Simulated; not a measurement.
# Cl8Ga2Au2, PBE: a self-consistent calculation at fixed positions

Program: an electronic-structure code (development build), plane waves with its own PAW datasets. The cell is a known structure type with other elements put in, then strained and with its atoms displaced. It was generated, and needn't be a real material.

## Input

Lengths are in Å, energies in eV and positions fractional. Keys for the starting density, mixing and convergence are left out.

```yaml
crystal:
  lattice:
    - [0.001976, 4.114226, 0.01492]
    - [3.01455, -2.035601, 5.415452]
    - [10.355352, 2.041971, -5.637818]
  atoms:
    - { symbol: Cl, position: [0.307219, 0.126856, 0.142845] }
    - { symbol: Cl, position: [0.821121, 0.367413, 0.346791] }
    - { symbol: Cl, position: [0.698657, 0.874582, 0.852763] }
    - { symbol: Cl, position: [0.181251, 0.628798, 0.643441] }
    - { symbol: Cl, position: [0.216916, 0.321747, 0.908584] }
    - { symbol: Cl, position: [0.329254, 0.179848, 0.588714] }
    - { symbol: Cl, position: [0.760426, 0.675389, 0.088572] }
    - { symbol: Cl, position: [0.681762, 0.82448, 0.41385] }
    - { symbol: Ga, position: [0.736483, 0.234576, 0.750001] }
    - { symbol: Ga, position: [0.269109, 0.749022, 0.249847] }
    - { symbol: Au, position: [0.98775, 0.000192, 0.002883] }
    - { symbol: Au, position: [0.503886, 0.504244, 0.497832] }
kpoints:
  mp_grid: { grid: [5, 3, 2], shift: [0.5, 0.0, 0.5] }
magnetization:
  spin_polarized: false
scf:
  occupations: { method: fermi_dirac }
  lower_state_search: "off"
hamiltonian:
  pseudopotentials: { kind: paw }
  xc: pbe
basis:
  ecutwfc: 420
```

## Result

- Free energy: -42505.2494 eV per cell, -3542.1041 eV per atom (its zero depends on the PAW datasets)
- Energy extrapolated to zero smearing: -42505.1655 eV per cell
- Valence electrons: 120
- k-points at the start of the run: 15
- Spin: not polarised

Electrons near each atom are the smooth valence density's integral over a sphere (radii in Å: Cl 1.28, Ga 1.40, Au 1.40). The spheres may overlap, only waves up to 11 Å⁻¹ are summed, and the values aren't ionic charges.

| Atom | Electrons |
|---|---|
| Cl 1 | 6.24 |
| Cl 2 | 6.19 |
| Cl 3 | 6.23 |
| Cl 4 | 6.22 |
| Cl 5 | 6.25 |
| Cl 6 | 6.26 |
| Cl 7 | 6.27 |
| Cl 8 | 6.30 |
| Ga 9 | 11.62 |
| Ga 10 | 11.62 |
| Au 11 | 18.10 |
| Au 12 | 18.08 |

Long-wave Fourier components of the smooth valence density, as its integral over the cell times exp(-iG·r), in electrons:

| h k l | d, Å | Re | Im |
|---|---|---|---|
| 0 0 1 | 11.793 | 0.11 | -0.52 |
| 0 1 0 | 6.205 | 1.23 | 0.22 |
| 0 0 2 | 5.896 | 13.9 | -0.45 |
| 0 1 1 | 5.510 | 53.4 | 0.54 |
| 0 1 -1 | 5.472 | 12.8 | -1.88 |
| 0 1 2 | 4.292 | -0.40 | 0.19 |
| 0 1 -2 | 4.256 | -0.83 | 1.45 |
| 0 0 3 | 3.931 | -0.28 | -0.91 |
| 1 0 1 | 3.861 | 16.7 | 1.28 |
| 1 0 0 | 3.860 | -4.07 | 1.67 |
| 1 -1 0 | 3.848 | 15.8 | 2.94 |
| 1 -1 1 | 3.842 | 2.65 | 0.85 |
| 1 0 2 | 3.503 | -13.7 | 1.09 |
| 1 0 -1 | 3.503 | 37.4 | 0.37 |

This state isn't known to be the ground state.
